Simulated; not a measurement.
# YCo2Al2, BLYP with spin-orbit coupling: a self-consistent calculation at fixed positions

Program: an electronic-structure code (development build), plane waves with its own PAW datasets. The cell is a known structure type with other elements put in, then strained and with its atoms displaced. It was generated, and needn't be a real material.

## Input

Lengths are in Å, energies in eV and positions fractional. Keys for the starting density, mixing and convergence are left out.

```yaml
crystal:
  lattice:
    - [4.133363, -0.013442, 0.116987]
    - [-2.078323, 3.560471, -0.054191]
    - [0.186372, 0.007914, 6.557887]
  atoms:
    - { symbol: "Y", position: [0.994374, 0.000504, 0.002387] }
    - { symbol: Co, position: [0.350691, 0.675263, 0.249591], spin: 3, spin_axis: [0.02841, 0.00121, 0.9996] }
    - { symbol: Co, position: [0.665501, 0.350658, 0.744383], spin: 3, spin_axis: [0.02841, 0.00121, 0.9996] }
    - { symbol: Al, position: [0.370782, 0.688223, 0.646904] }
    - { symbol: Al, position: [0.664394, 0.386686, 0.355708] }
kpoints:
  mp_grid: { grid: [5, 5, 3], shift: [0.5, 0.5, 0.5] }
magnetization:
  noncollinear: true
  spin_orbit: true
scf:
  occupations: { method: fermi_dirac }
hamiltonian:
  pseudopotentials: { kind: paw_fr }
  xc: blyp
basis:
  ecutwfc: 420
```

## Result

- Free energy: -15213.2187 eV per cell, -3042.6437 eV per atom (its zero depends on the PAW datasets)
- Energy extrapolated to zero smearing: -15213.1606 eV per cell
- Valence electrons: 51
- k-points at the start of the run: 75
- Spin: spinor wavefunctions, with every site's spin moment under 0.01 μB

Electrons near each atom are the smooth valence density's integral over a sphere (radii in Å: Y 1.40, Co 1.39, Al 1.40). The spheres may overlap, only waves up to 11 Å⁻¹ are summed, and the values aren't ionic charges.

| Atom | Electrons |
|---|---|
| Y 1 | 8.91 |
| Co 2 | 16.73 |
| Co 3 | 16.72 |
| Al 4 | 2.15 |
| Al 5 | 2.17 |

Long-wave Fourier components of the smooth valence density, as its integral over the cell times exp(-iG·r), in electrons:

| h k l | d, Å | Re | Im |
|---|---|---|---|
| 0 0 1 | 6.550 | 5.93 | -0.13 |
| 1 -1 0 | 3.580 | -5.81 | -0.17 |
| 1 0 0 | 3.560 | -9.92 | 1.12 |
| 0 1 0 | 3.554 | -9.10 | 1.40 |
| 0 0 2 | 3.275 | -21.0 | -1.18 |
| 1 -1 1 | 3.207 | 28.7 | 1.20 |
| 1 0 1 | 3.196 | -14.6 | 0.64 |
| 0 1 1 | 3.127 | 27.3 | -1.36 |
| 0 1 -1 | 3.120 | -15.0 | 1.96 |
| 1 -1 -1 | 3.080 | -16.7 | 0.19 |
| 1 0 -1 | 3.064 | 26.6 | -1.20 |
| 1 -1 2 | 2.476 | 13.2 | 0.67 |
| 1 0 2 | 2.473 | 17.1 | -0.13 |
| 0 1 2 | 2.412 | 15.1 | -0.67 |

This state isn't known to be the ground state.
